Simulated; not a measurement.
# ZnO4C4H4N3Br3, PBE: a self-consistent calculation at fixed positions

Program: an electronic-structure code (development build), plane waves with its own PAW datasets. The cell is a stack of two films. It was generated, and needn't be a real material.

## Input

Lengths are in Å, energies in eV and positions fractional. Keys for the starting density, mixing and convergence are left out.

```yaml
crystal:
  lattice:
    - [4.356209, 0.008009, -0.0072]
    - [0.752587, -5.978434, 0.059912]
    - [-0.021921, -0.140366, 13.575087]
  atoms:
    - { symbol: Zn, position: [0.232669, 0.340965, 0.043293] }
    - { symbol: O, position: [0.077111, 0.133237, 0.112656] }
    - { symbol: O, position: [0.055858, 0.630298, 0.115514] }
    - { symbol: C, position: [0.703794, 0.992875, 0.200774] }
    - { symbol: C, position: [0.920859, 0.859613, 0.272842] }
    - { symbol: H, position: [0.563388, 0.099917, 0.248339] }
    - { symbol: H, position: [0.833927, 0.805383, 0.337152] }
    - { symbol: H, position: [0.584847, 0.904891, 0.157923] }
    - { symbol: H, position: [0.05298, 0.9514, 0.306761] }
    - { symbol: C, position: [0.807476, 0.144332, 0.115692] }
    - { symbol: C, position: [0.110092, 0.670837, 0.218405] }
    - { symbol: O, position: [0.640522, 0.255449, 0.050798] }
    - { symbol: O, position: [0.332535, 0.538137, 0.263735] }
    - { symbol: "N", position: [0.715048, 0.361309, 0.488621] }
    - { symbol: "N", position: [0.715472, 0.860301, 0.679694] }
    - { symbol: "N", position: [0.721888, 0.357711, 0.874492] }
    - { symbol: Br, position: [0.227129, 0.851027, 0.491915] }
    - { symbol: Br, position: [0.205213, 0.348185, 0.683001] }
    - { symbol: Br, position: [0.232245, 0.864486, 0.874133] }
kpoints:
  mp_grid: { grid: [4, 3, 2], shift: [0.5, 0.5, 0.5] }
magnetization:
  spin_polarized: false
scf:
  occupations: { method: fermi_dirac }
  lower_state_search: "off"
hamiltonian:
  pseudopotentials: { kind: paw }
  xc: pbe
basis:
  ecutwfc: 420
```

## Result

- Free energy: -16129.5990 eV per cell, -848.9263 eV per atom (its zero depends on the PAW datasets)
- Energy extrapolated to zero smearing: -16129.1620 eV per cell
- Valence electrons: 92
- k-points at the start of the run: 12
- Spin: not polarised

Electrons near each atom are the smooth valence density's integral over a sphere (radii in Å: Zn 1.40, O 0.95, C 1.06, H 0.66, N 1.02, Br 1.40). The spheres may overlap, only waves up to 11 Å⁻¹ are summed, and the values aren't ionic charges.

| Atom | Electrons |
|---|---|
| Zn 1 | 12.07 |
| O 2 | 6.21 |
| O 3 | 5.68 |
| C 4 | 4.81 |
| C 5 | 4.90 |
| H 6 | 0.91 |
| H 7 | 0.96 |
| H 8 | 1.02 |
| H 9 | 1.05 |
| C 10 | 5.95 |
| C 11 | 4.73 |
| O 12 | 6.01 |
| O 13 | 5.74 |
| N 14 | 3.96 |
| N 15 | 3.94 |
| N 16 | 4.00 |
| Br 17 | 5.73 |
| Br 18 | 5.65 |
| Br 19 | 5.74 |

Long-wave Fourier components of the smooth valence density, as its integral over the cell times exp(-iG·r), in electrons:

| h k l | d, Å | Re | Im |
|---|---|---|---|
| 0 0 1 | 13.573 | 21.0 | -18.0 |
| 0 0 2 | 6.786 | 1.73 | -20.8 |
| 0 1 0 | 5.979 | -1.84 | -8.22 |
| 0 1 1 | 5.513 | -0.61 | -16.0 |
| 0 1 -1 | 5.431 | -5.35 | -15.7 |
| 0 1 2 | 4.533 | -14.5 | -16.6 |
| 0 0 3 | 4.524 | -5.08 | -7.31 |
| 0 1 -2 | 4.441 | 6.77 | -16.8 |
| 1 0 0 | 4.323 | 9.32 | -9.59 |
| 1 0 -1 | 4.126 | 7.51 | 1.23 |
| 1 0 1 | 4.112 | 2.11 | -12.5 |
| 1 1 0 | 3.728 | 6.22 | 15.8 |
| 1 0 -2 | 3.656 | 1.13 | 4.15 |
| 0 1 3 | 3.644 | -22.3 | -5.70 |

This state isn't known to be the ground state.
